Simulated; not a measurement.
# DyS, PBEsol: a self-consistent calculation at fixed positions

Program: an electronic-structure code (development build), plane waves with its own PAW datasets. The cell is a known structure type with other elements put in, at an estimated volume. It was generated, and needn't be a real material.

## Input

Lengths are in Å, energies in eV and positions fractional. Keys for the starting density, mixing and convergence are left out.

```yaml
crystal:
  lattice:
    - [0.0, 2.872423, 2.872423]
    - [2.872423, 0.0, 2.872423]
    - [2.872423, 2.872423, 0.0]
  atoms:
    - { symbol: Dy, position: [0.0, 0.0, 0.0] }
    - { symbol: S, position: [0.5, 0.5, 0.5] }
kpoints:
  mp_grid: { grid: [5, 5, 5], shift: [0.0, 0.0, 0.0] }
magnetization:
  spin_polarized: false
scf:
  occupations: { method: fermi_dirac }
  lower_state_search: "off"
hamiltonian:
  pseudopotentials: { kind: paw }
  xc: pbesol
basis:
  ecutwfc: 420
```

## Result

- Free energy: -11382.4241 eV per cell, -5691.2120 eV per atom (its zero depends on the PAW datasets)
- Energy extrapolated to zero smearing: -11382.0388 eV per cell
- Valence electrons: 26
- k-points at the start of the run: 10
- Spin: not polarised

Electrons near each atom are the smooth valence density's integral over a sphere (radii in Å: Dy 1.40, S 1.32). The spheres may overlap, only waves up to 11 Å⁻¹ are summed, and the values aren't ionic charges.

| Atom | Electrons |
|---|---|
| Dy 1 | 17.88 |
| S 2 | 5.37 |

Long-wave Fourier components of the smooth valence density, as its integral over the cell times exp(-iG·r), in electrons:

| h k l | d, Å | Re | Im |
|---|---|---|---|
| 0 0 1 | 3.317 | 10.5 | 0.00 |
| 0 1 0 | 3.317 | 10.5 | 0.00 |
| 1 0 0 | 3.317 | 10.5 | 0.00 |
| 1 1 1 | 3.317 | 10.5 | 0.00 |
| 0 1 1 | 2.872 | 14.8 | 0.00 |
| 1 0 1 | 2.872 | 14.8 | 0.00 |
| 1 1 0 | 2.872 | 14.8 | 0.00 |
| 0 1 -1 | 2.031 | 9.72 | 0.00 |
| 1 0 -1 | 2.031 | 9.72 | 0.00 |
| 1 1 2 | 2.031 | 9.72 | 0.00 |
| 1 2 1 | 2.031 | 9.72 | 0.00 |
| 1 -1 0 | 2.031 | 9.72 | 0.00 |
| 2 1 1 | 2.031 | 9.72 | 0.00 |
| 0 1 2 | 1.732 | 6.89 | 0.00 |

This state isn't known to be the ground state.
